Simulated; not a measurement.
# Rh4P2, PBE: a self-consistent calculation at fixed positions

Program: an electronic-structure code (development build), plane waves with its own PAW datasets. The cell is strained, with displaced atoms. It was generated, and needn't be a real material.

## Input

Lengths are in Å, energies in eV and positions fractional. Keys for the starting density, mixing and convergence are left out.

```yaml
crystal:
  lattice:
    - [-2.701971, -0.006062, 2.707226]
    - [2.706595, -0.005439, 2.71185]
    - [0.000623, 5.435282, -0.0115]
  atoms:
    - { symbol: Rh, position: [0.938443, 0.469136, 0.271289] }
    - { symbol: Rh, position: [0.527876, 0.961949, 0.747051] }
    - { symbol: Rh, position: [0.949, 0.514002, 0.765287] }
    - { symbol: Rh, position: [0.487742, 0.913772, 0.247748] }
    - { symbol: P, position: [0.0276, 0.025454, 0.032298] }
    - { symbol: P, position: [0.491501, 0.489047, 0.464412] }
kpoints:
  mp_grid: { grid: [5, 5, 4], shift: [0.0, 0.0, 0.0] }
magnetization:
  spin_polarized: false
scf:
  occupations: { method: fermi_dirac }
  lower_state_search: "off"
hamiltonian:
  pseudopotentials: { kind: paw }
  xc: pbe
basis:
  ecutwfc: 420
```

## Result

- Free energy: -27123.8618 eV per cell, -4520.6436 eV per atom (its zero depends on the PAW datasets)
- Energy extrapolated to zero smearing: -27123.8124 eV per cell
- Valence electrons: 78
- k-points at the start of the run: 51
- Spin: not polarised

Electrons near each atom are the smooth valence density's integral over a sphere (radii in Å: Rh 1.40, P 1.39). The spheres may overlap, only waves up to 11 Å⁻¹ are summed, and the values aren't ionic charges.

| Atom | Electrons |
|---|---|
| Rh 1 | 17.21 |
| Rh 2 | 16.66 |
| Rh 3 | 16.67 |
| Rh 4 | 17.20 |
| P 5 | 5.76 |
| P 6 | 6.49 |

Long-wave Fourier components of the smooth valence density, as the integral over the cell of the density times exp(-iG·r), in electrons:

| h k l | d, Å | Re | Im |
|---|---|---|---|
| 0 0 1 | 5.435 | -0.60 | -1.42 |
| 0 1 0 | 3.831 | -1.94 | 7.62 |
| 1 0 0 | 3.825 | -1.40 | 9.41 |
| 0 1 -1 | 3.136 | 4.09 | -0.88 |
| 1 0 -1 | 3.133 | 5.58 | -1.00 |
| 0 1 1 | 3.127 | 3.93 | 1.35 |
| 1 0 1 | 3.123 | 1.16 | -0.01 |
| 0 0 2 | 2.718 | -36.1 | 3.93 |
| 1 1 0 | 2.709 | -32.6 | -14.3 |
| 1 -1 0 | 2.704 | -33.4 | 2.52 |
| 1 1 -1 | 2.429 | 7.49 | 3.29 |
| 1 -1 -1 | 2.421 | -1.75 | -0.05 |
| 1 -1 1 | 2.421 | 2.58 | -0.17 |
| 1 1 1 | 2.421 | -7.16 | -3.18 |

This state isn't known to be the ground state.
